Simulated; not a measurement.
# Al8Eu4, PBE: a self-consistent calculation at fixed positions

Program: an electronic-structure code (development build), plane waves with its own PAW datasets. The cell is strained, with displaced atoms. It was generated, and needn't be a real material.

## Input

Lengths are in Å, energies in eV and positions fractional. Keys for the starting density, mixing and convergence are left out.

```yaml
crystal:
  lattice:
    - [-4.303173, -0.121586, 4.127502]
    - [4.183687, -0.229866, 4.008015]
    - [-0.10828, 8.146053, -0.351453]
  atoms:
    - { symbol: Al, position: [0.977747, 0.274179, 0.62025] }
    - { symbol: Al, position: [0.510262, 0.776739, 0.133362] }
    - { symbol: Al, position: [0.244531, 0.506401, 0.881006] }
    - { symbol: Al, position: [0.758398, 0.981315, 0.381151] }
    - { symbol: Al, position: [0.239141, 0.997227, 0.352769] }
    - { symbol: Al, position: [0.751875, 0.485143, 0.883816] }
    - { symbol: Al, position: [0.972384, 0.762554, 0.628695] }
    - { symbol: Al, position: [0.517995, 0.262056, 0.134616] }
    - { symbol: Eu, position: [0.999536, 0.021299, 0.001311] }
    - { symbol: Eu, position: [0.467799, 0.496627, 0.512116] }
    - { symbol: Eu, position: [0.997895, 0.482616, 0.240805] }
    - { symbol: Eu, position: [0.482717, 0.019279, 0.757769] }
kpoints:
  mp_grid: { grid: [3, 3, 3], shift: [0.5, 0.5, 0.5] }
magnetization:
  spin_polarized: false
scf:
  occupations: { method: fermi_dirac }
  lower_state_search: "off"
hamiltonian:
  pseudopotentials: { kind: paw }
  xc: pbe
basis:
  ecutwfc: 420
```

## Result

- Free energy: -39344.3619 eV per cell, -3278.6968 eV per atom (its zero depends on the PAW datasets)
- Energy extrapolated to zero smearing: -39342.7211 eV per cell
- Valence electrons: 92
- k-points at the start of the run: 14
- Spin: not polarised

Electrons near each atom are the smooth valence density's integral over a sphere (radii in Å: Al 1.40, Eu 1.40). The spheres may overlap, only waves up to 11 Å⁻¹ are summed, and the values aren't ionic charges.

| Atom | Electrons |
|---|---|
| Al 1 | 1.98 |
| Al 2 | 1.99 |
| Al 3 | 1.94 |
| Al 4 | 2.00 |
| Al 5 | 1.96 |
| Al 6 | 1.97 |
| Al 7 | 1.94 |
| Al 8 | 1.98 |
| Eu 9 | 14.78 |
| Eu 10 | 14.74 |
| Eu 11 | 14.77 |
| Eu 12 | 14.75 |

Long-wave Fourier components of the smooth valence density, as its integral over the cell times exp(-iG·r), in electrons:

| h k l | d, Å | Re | Im |
|---|---|---|---|
| 0 0 1 | 8.121 | 1.85 | 0.52 |
| 1 0 0 | 5.953 | 0.72 | -3.19 |
| 0 1 0 | 5.774 | -0.12 | -5.33 |
| 1 0 -1 | 4.905 | 20.2 | 25.1 |
| 0 1 -1 | 4.897 | 21.5 | -22.1 |
| 1 0 1 | 4.703 | 22.9 | -20.3 |
| 0 1 1 | 4.536 | 21.5 | 18.1 |
| 1 -1 0 | 4.241 | -0.12 | 2.17 |
| 0 0 2 | 4.061 | -0.31 | -2.29 |
| 1 1 0 | 4.055 | -0.36 | -0.21 |
| 1 -1 1 | 3.803 | 1.96 | 0.08 |
| 1 1 -1 | 3.761 | 1.07 | -4.88 |
| 1 -1 -1 | 3.717 | -4.88 | -1.53 |
| 1 1 1 | 3.508 | -2.70 | -3.36 |

This state isn't known to be the ground state.
